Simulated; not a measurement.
# SrTe, PBE: a self-consistent calculation at fixed positions

Program: an electronic-structure code (development build), plane waves with its own PAW datasets. The cell is a known structure type with other elements put in, at an estimated volume. It was generated, and needn't be a real material.

## Input

Lengths are in Å, energies in eV and positions fractional. Keys for the starting density, mixing and convergence are left out.

```yaml
crystal:
  lattice:
    - [0.0, 3.170779, 3.170779]
    - [3.170779, 0.0, 3.170779]
    - [3.170779, 3.170779, 0.0]
  atoms:
    - { symbol: Sr, position: [0.0, 0.0, 0.0] }
    - { symbol: Te, position: [0.5, 0.5, 0.5] }
kpoints:
  mp_grid: { grid: [5, 5, 5], shift: [0.0, 0.0, 0.0] }
magnetization:
  spin_polarized: false
scf:
  occupations: { method: fermi_dirac, width: 0.0106 }
  lower_state_search: "off"
hamiltonian:
  pseudopotentials: { kind: paw }
  xc: pbe
basis:
  ecutwfc: 420
```

## Result

- Free energy: -10527.4124 eV per cell, -5263.7062 eV per atom (its zero depends on the PAW datasets)
- Energy extrapolated to zero smearing: -10527.4124 eV per cell
- Valence electrons: 26
- k-points at the start of the run: 10
- Spin: not polarised

Electrons near each atom are the smooth valence density's integral over a sphere (radii in Å: Sr 1.40, Te 1.40). The spheres may overlap, only waves up to 11 Å⁻¹ are summed, and the values aren't ionic charges.

| Atom | Electrons |
|---|---|
| Sr 1 | 8.09 |
| Te 2 | 14.32 |

Long-wave Fourier components of the smooth valence density, as its integral over the cell times exp(-iG·r), in electrons:

| h k l | d, Å | Re | Im |
|---|---|---|---|
| 1 1 1 | 3.661 | -5.37 | 0.00 |
| 0 0 1 | 3.661 | -5.37 | 0.00 |
| 0 1 0 | 3.661 | -5.37 | 0.00 |
| 1 0 0 | 3.661 | -5.37 | 0.00 |
| 0 1 1 | 3.171 | 14.8 | 0.00 |
| 1 0 1 | 3.171 | 14.8 | 0.00 |
| 1 1 0 | 3.171 | 14.8 | 0.00 |
| 0 1 -1 | 2.242 | 9.86 | 0.00 |
| 1 0 -1 | 2.242 | 9.86 | 0.00 |
| 1 1 2 | 2.242 | 9.86 | 0.00 |
| 1 2 1 | 2.242 | 9.86 | 0.00 |
| 1 -1 0 | 2.242 | 9.86 | 0.00 |
| 2 1 1 | 2.242 | 9.86 | 0.00 |
| 0 1 2 | 1.912 | -3.47 | 0.00 |

This state isn't known to be the ground state.
